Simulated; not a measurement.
# Ba2Si2Zn2, PBE: a self-consistent calculation at fixed positions

Program: an electronic-structure code (development build), plane waves with its own PAW datasets. The cell is strained, with displaced atoms. It was generated, and needn't be a real material.

## Input

Lengths are in Å, energies in eV and positions fractional. Keys for the starting density, mixing and convergence are left out.

```yaml
crystal:
  lattice:
    - [2.218934, 3.714208, 0.1167]
    - [-2.238151, 3.725303, 0.039803]
    - [0.169727, 0.199437, 9.840854]
  atoms:
    - { symbol: Ba, position: [0.039232, 0.028171, 0.000563] }
    - { symbol: Ba, position: [0.965456, 0.0341, 0.501782] }
    - { symbol: Si, position: [0.378929, 0.284876, 0.248077] }
    - { symbol: Si, position: [0.653633, 0.677745, 0.764893] }
    - { symbol: Zn, position: [0.34367, 0.284746, 0.746477] }
    - { symbol: Zn, position: [0.624292, 0.679609, 0.250804] }
kpoints:
  mp_grid: { grid: [5, 5, 2], shift: [0.5, 0.0, 0.0] }
magnetization:
  spin_polarized: false
scf:
  occupations: { method: fermi_dirac }
  lower_state_search: "off"
hamiltonian:
  pseudopotentials: { kind: paw }
  xc: pbe
basis:
  ecutwfc: 420
```

## Result

- Free energy: -19810.5851 eV per cell, -3301.7642 eV per atom (its zero depends on the PAW datasets)
- Energy extrapolated to zero smearing: -19810.5490 eV per cell
- Valence electrons: 52
- k-points at the start of the run: 26
- Spin: not polarised

Electrons near each atom are the smooth valence density's integral over a sphere (radii in Å: Ba 1.40, Si 1.40, Zn 1.40). The spheres may overlap, only waves up to 11 Å⁻¹ are summed, and the values aren't ionic charges.

| Atom | Electrons |
|---|---|
| Ba 1 | 7.39 |
| Ba 2 | 7.36 |
| Si 3 | 3.26 |
| Si 4 | 3.24 |
| Zn 5 | 11.33 |
| Zn 6 | 11.36 |

Long-wave Fourier components of the smooth valence density, as the integral over the cell of the density times exp(-iG·r), in electrons:

| h k l | d, Å | Re | Im |
|---|---|---|---|
| 0 0 1 | 9.830 | 0.08 | 0.05 |
| 0 0 2 | 4.915 | -13.2 | -0.11 |
| 0 1 0 | 3.832 | 2.37 | -2.78 |
| 1 0 0 | 3.811 | -4.88 | -1.09 |
| 1 1 0 | 3.717 | -2.29 | -4.06 |
| 1 0 1 | 3.616 | 11.6 | -0.09 |
| 0 1 -1 | 3.580 | -14.0 | -1.15 |
| 0 1 1 | 3.560 | 14.1 | 2.06 |
| 1 1 1 | 3.526 | -12.7 | -5.28 |
| 1 0 -1 | 3.494 | -11.5 | -3.45 |
| 1 1 -1 | 3.430 | 12.0 | 1.17 |
| 0 0 3 | 3.277 | 0.33 | 0.17 |
| 1 0 2 | 3.089 | 18.8 | 0.77 |
| 0 1 -2 | 3.034 | 13.7 | -0.48 |

This state isn't known to be the ground state.
